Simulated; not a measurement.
# CoSn2, a composed functional: a self-consistent calculation at fixed positions

Program: an electronic-structure code (development build), plane waves with its own PAW datasets. The cell is a known structure type with other elements put in, at an estimated volume. It was generated, and needn't be a real material.

## Input

Lengths are in Å, energies in eV and positions fractional. Keys for the starting density, mixing and convergence are left out.

```yaml
crystal:
  lattice:
    - [0.0, 3.534168, 0.0]
    - [3.534168, 0.0, 0.0]
    - [1.767084, 1.767084, -4.747708]
  atoms:
    - { symbol: Co, position: [0.0, 0.0, 0.0], spin: 3.0 }
    - { symbol: Sn, position: [0.333, 0.333, 0.334], spin: 0.0 }
    - { symbol: Sn, position: [0.667, 0.667, 0.666], spin: 0.0 }
kpoints:
  mp_grid: { grid: [5, 5, 4], shift: [0, 0, 0] }
magnetization:
  spin_polarized: true
scf:
  occupations: { method: gaussian, width: 0.1682 }
hamiltonian:
  pseudopotentials: { kind: paw }
  xc:
    exchange: pbe
    correlation: pbe
    exx: [{ coeff: 0.156, omega: 0.982 }, { coeff: 0.125 }]
basis:
  ecutwfc: 420
```

## Result

- Free energy: -17176.3331 eV per cell, -5725.4444 eV per atom (its zero depends on the PAW datasets)
- Energy extrapolated to zero smearing: -17176.3302 eV per cell
- Valence electrons: 45
- k-points at the start of the run: 33
- Spin: collinear
- Total spin moment of the cell: about 1.9 μB

Electrons near each atom are the smooth valence density's integral over a sphere (radii in Å: Co 1.39, Sn 1.40). The spheres may overlap, only waves up to 11 Å⁻¹ are summed, and the values aren't ionic charges. The spin moments are the program's own, from other spheres that don't overlap.

| Atom | Electrons | Spin moment, μB |
|---|---|---|
| Co 1 | 16.21 | 1.93 |
| Sn 2 | 12.30 | 0.02 |
| Sn 3 | 12.30 | 0.02 |

Long-wave Fourier components of the smooth valence density, as its integral over the cell times exp(-iG·r), in electrons:

| h k l | d, Å | Re | Im |
|---|---|---|---|
| 0 0 1 | 4.748 | 3.88 | 0.00 |
| 0 1 0 | 3.312 | 4.39 | 0.00 |
| 0 1 1 | 3.312 | 4.38 | 0.00 |
| 1 0 0 | 3.312 | 4.39 | 0.00 |
| 1 0 1 | 3.312 | 4.39 | 0.00 |
| 1 1 1 | 2.499 | 24.9 | 0.00 |
| 1 -1 0 | 2.499 | 24.9 | 0.00 |
| 0 0 2 | 2.374 | 4.61 | 0.00 |
| 0 1 2 | 2.358 | 23.6 | 0.00 |
| 0 1 -1 | 2.358 | 23.7 | 0.00 |
| 1 0 2 | 2.358 | 23.7 | 0.00 |
| 1 0 -1 | 2.358 | 23.7 | 0.00 |
| 1 1 0 | 2.211 | 4.39 | 0.00 |
| 1 1 2 | 2.211 | 4.37 | 0.00 |

This state isn't known to be the ground state.
